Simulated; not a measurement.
# Sr2NBr, LDA with spin-orbit coupling: a self-consistent calculation at fixed positions

Program: an electronic-structure code (development build), plane waves with its own PAW datasets. The cell matches entry 1528372 of the Crystallography Open Database, at 1.001 times its volume per atom.

## Input

Lengths are in Å, energies in eV and positions fractional. Keys for the starting density, mixing and convergence are left out.

```yaml
crystal:
  lattice:
    - [3.933329, 0.0, 0.0]
    - [-1.966664, 3.406364, 0.0]
    - [0.0, -2.270906, 7.281049]
  atoms:
    - { symbol: Sr, position: [0.2277, 0.4554, 0.6831] }
    - { symbol: Sr, position: [0.7723, 0.5446, 0.3169] }
    - { symbol: "N", position: [0.5, 0.0, 0.5] }
    - { symbol: Br, position: [0.0, 0.0, 0.0] }
kpoints:
  mp_grid: { grid: [5, 6, 3], shift: [0.0, 0.5, 0.5] }
magnetization:
  noncollinear: true
  spin_orbit: true
scf:
  occupations: { method: methfessel_paxton, width: 0.0272 }
hamiltonian:
  pseudopotentials: { kind: paw_fr }
  xc: lda
basis:
  ecutwfc: 420
```

## Result

- Free energy: -9963.5206 eV per cell, -2490.8802 eV per atom (its zero depends on the PAW datasets)
- Energy extrapolated to zero smearing: -9963.5206 eV per cell
- Valence electrons: 32
- k-points at the start of the run: 45
- Spin: spinor wavefunctions, with every site's spin moment under 0.01 μB

Electrons near each atom are the smooth valence density's integral over a sphere (radii in Å: Sr 1.40, N 1.02, Br 1.40). The spheres may overlap, only waves up to 11 Å⁻¹ are summed, and the values aren't ionic charges.

| Atom | Electrons |
|---|---|
| Sr 1 | 8.12 |
| Sr 2 | 8.12 |
| N 3 | 4.64 |
| Br 4 | 6.11 |

Long-wave Fourier components of the smooth valence density, as its integral over the cell times exp(-iG·r), in electrons:

| h k l | d, Å | Re | Im |
|---|---|---|---|
| 0 0 1 | 7.281 | -5.82 | 0.00 |
| 0 0 2 | 3.640 | 0.44 | 0.00 |
| 0 1 -1 | 3.366 | 1.02 | 0.00 |
| 1 0 0 | 3.366 | 1.02 | 0.00 |
| 1 -1 0 | 3.366 | 1.02 | 0.00 |
| 0 1 0 | 3.252 | -2.71 | 0.00 |
| 1 0 -1 | 3.252 | -2.71 | 0.00 |
| 1 -1 1 | 3.252 | -2.71 | 0.00 |
| 0 1 -2 | 2.890 | 13.7 | 0.00 |
| 1 -1 -1 | 2.890 | 13.7 | 0.00 |
| 1 0 1 | 2.890 | 13.7 | 0.00 |
| 0 1 1 | 2.686 | 4.35 | 0.00 |
| 1 0 -2 | 2.686 | 4.35 | 0.00 |
| 1 -1 2 | 2.686 | 4.35 | 0.00 |

This state isn't known to be the ground state.
